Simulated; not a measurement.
# Hg2CuHf, a composed functional: a self-consistent calculation at fixed positions

Program: an electronic-structure code (development build), plane waves with its own PAW datasets. The cell is strained, with displaced atoms. It was generated, and needn't be a real material.

## Input

Lengths are in Å, energies in eV and positions fractional. Keys for the starting density, mixing and convergence are left out.

```yaml
crystal:
  lattice:
    - [0.262414, 3.383672, 3.446619]
    - [3.634736, 0.174241, 3.534792]
    - [3.631284, 3.468392, 0.177693]
  atoms:
    - { symbol: Hg, position: [0.065742, 0.980372, 0.991169] }
    - { symbol: Hg, position: [0.7663, 0.755538, 0.772106] }
    - { symbol: Cu, position: [0.537405, 0.492063, 0.550544] }
    - { symbol: Hf, position: [0.276127, 0.205321, 0.249524] }
kpoints:
  mp_grid: { grid: [5, 5, 5], shift: [0.0, 0.5, 0.5] }
magnetization:
  spin_polarized: false
scf:
  occupations: { method: fermi_dirac, width: 0.0453 }
  lower_state_search: "off"
hamiltonian:
  pseudopotentials: { kind: paw }
  xc: { exchange: { pbe: 0.59, rpw86: 0.41 }, correlation: lyp }
basis:
  ecutwfc: 420
```

## Result

- Free energy: -50038.8553 eV per cell, -12509.7138 eV per atom (its zero depends on the PAW datasets)
- Energy extrapolated to zero smearing: -50038.8482 eV per cell
- Valence electrons: 85
- k-points at the start of the run: 63
- Spin: not polarised

Electrons near each atom are the smooth valence density's integral over a sphere (radii in Å: Hg 1.40, Cu 1.40, Hf 1.40). The spheres may overlap, only waves up to 11 Å⁻¹ are summed, and the values aren't ionic charges.

| Atom | Electrons |
|---|---|
| Hg 1 | 18.80 |
| Hg 2 | 18.69 |
| Cu 3 | 18.48 |
| Hf 4 | 23.84 |

Long-wave Fourier components of the smooth valence density, as its integral over the cell times exp(-iG·r), in electrons:

| h k l | d, Å | Re | Im |
|---|---|---|---|
| 1 1 1 | 4.173 | -6.07 | 9.92 |
| 0 0 1 | 3.899 | 1.75 | 0.66 |
| 0 1 0 | 3.899 | 4.81 | -3.23 |
| 1 0 0 | 3.774 | -3.76 | -6.96 |
| 0 1 1 | 3.487 | -3.22 | -4.56 |
| 1 1 0 | 3.394 | -3.86 | -7.08 |
| 1 0 1 | 3.331 | -5.69 | -6.58 |
| 1 2 1 | 2.529 | 46.7 | -4.30 |
| 1 1 2 | 2.503 | 43.9 | -13.9 |
| 2 1 1 | 2.404 | 41.4 | -19.0 |
| 0 1 -1 | 2.351 | 45.0 | 10.2 |
| 1 0 -1 | 2.345 | 45.0 | -5.33 |
| 1 -1 0 | 2.324 | 42.7 | -15.2 |
| 1 2 2 | 2.186 | 9.21 | 3.58 |

This state isn't known to be the ground state.
